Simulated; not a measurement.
# ThS, r2SCAN: a self-consistent calculation at fixed positions

Program: an electronic-structure code (development build), plane waves with its own PAW datasets. The cell is a known structure type with other elements put in, then strained and with its atoms displaced. It was generated, and needn't be a real material.

## Input

Lengths are in Å, energies in eV and positions fractional. Keys for the starting density, mixing and convergence are left out.

```yaml
crystal:
  lattice:
    - [0.001423, 2.845078, 2.846292]
    - [2.8464, -6.6e-05, 2.847781]
    - [2.849303, 2.84947, -0.002969]
  atoms:
    - { symbol: Th, position: [0.429217, 0.531573, 0.533454] }
    - { symbol: S, position: [0.985011, 0.942953, 0.034536] }
kpoints:
  mp_grid: { grid: [6, 6, 6], shift: [0.0, 0.0, 0.0] }
magnetization:
  spin_polarized: false
scf:
  occupations: { method: fermi_dirac, width: 0.0196 }
  lower_state_search: "off"
hamiltonian:
  pseudopotentials: { kind: paw }
  xc: r2scan
basis:
  ecutwfc: 500
```

## Result

- Free energy: -14154.0114 eV per cell, -7077.0057 eV per atom (its zero depends on the PAW datasets)
- Energy extrapolated to zero smearing: -14154.0100 eV per cell
- Valence electrons: 18
- k-points at the start of the run: 112
- Spin: not polarised

Electrons near each atom are the smooth valence density's integral over a sphere (radii in Å: Th 1.40, S 1.32). The spheres may overlap, only waves up to 11 Å⁻¹ are summed, and the values aren't ionic charges.

| Atom | Electrons |
|---|---|
| Th 1 | 8.66 |
| S 2 | 5.69 |

Long-wave Fourier components of the smooth valence density, as its integral over the cell times exp(-iG·r), in electrons:

| h k l | d, Å | Re | Im |
|---|---|---|---|
| 0 0 1 | 3.292 | -1.45 | 0.28 |
| 0 1 0 | 3.288 | -1.60 | 2.03 |
| 1 1 1 | 3.288 | -1.56 | 0.58 |
| 1 0 0 | 3.285 | -1.03 | -1.71 |
| 1 1 0 | 2.849 | 5.45 | 1.88 |
| 1 0 1 | 2.847 | 5.67 | 0.50 |
| 0 1 1 | 2.847 | 5.46 | -1.01 |
| 0 1 -1 | 2.015 | 1.82 | 0.51 |
| 1 1 2 | 2.015 | 1.90 | -0.16 |
| 1 0 -1 | 2.014 | 1.67 | 0.90 |
| 1 2 1 | 2.013 | 1.77 | 0.34 |
| 2 1 1 | 2.012 | 1.77 | 0.77 |
| 1 -1 0 | 2.012 | 1.69 | 0.38 |
| 1 1 -1 | 1.719 | -0.07 | 0.01 |

This state isn't known to be the ground state.
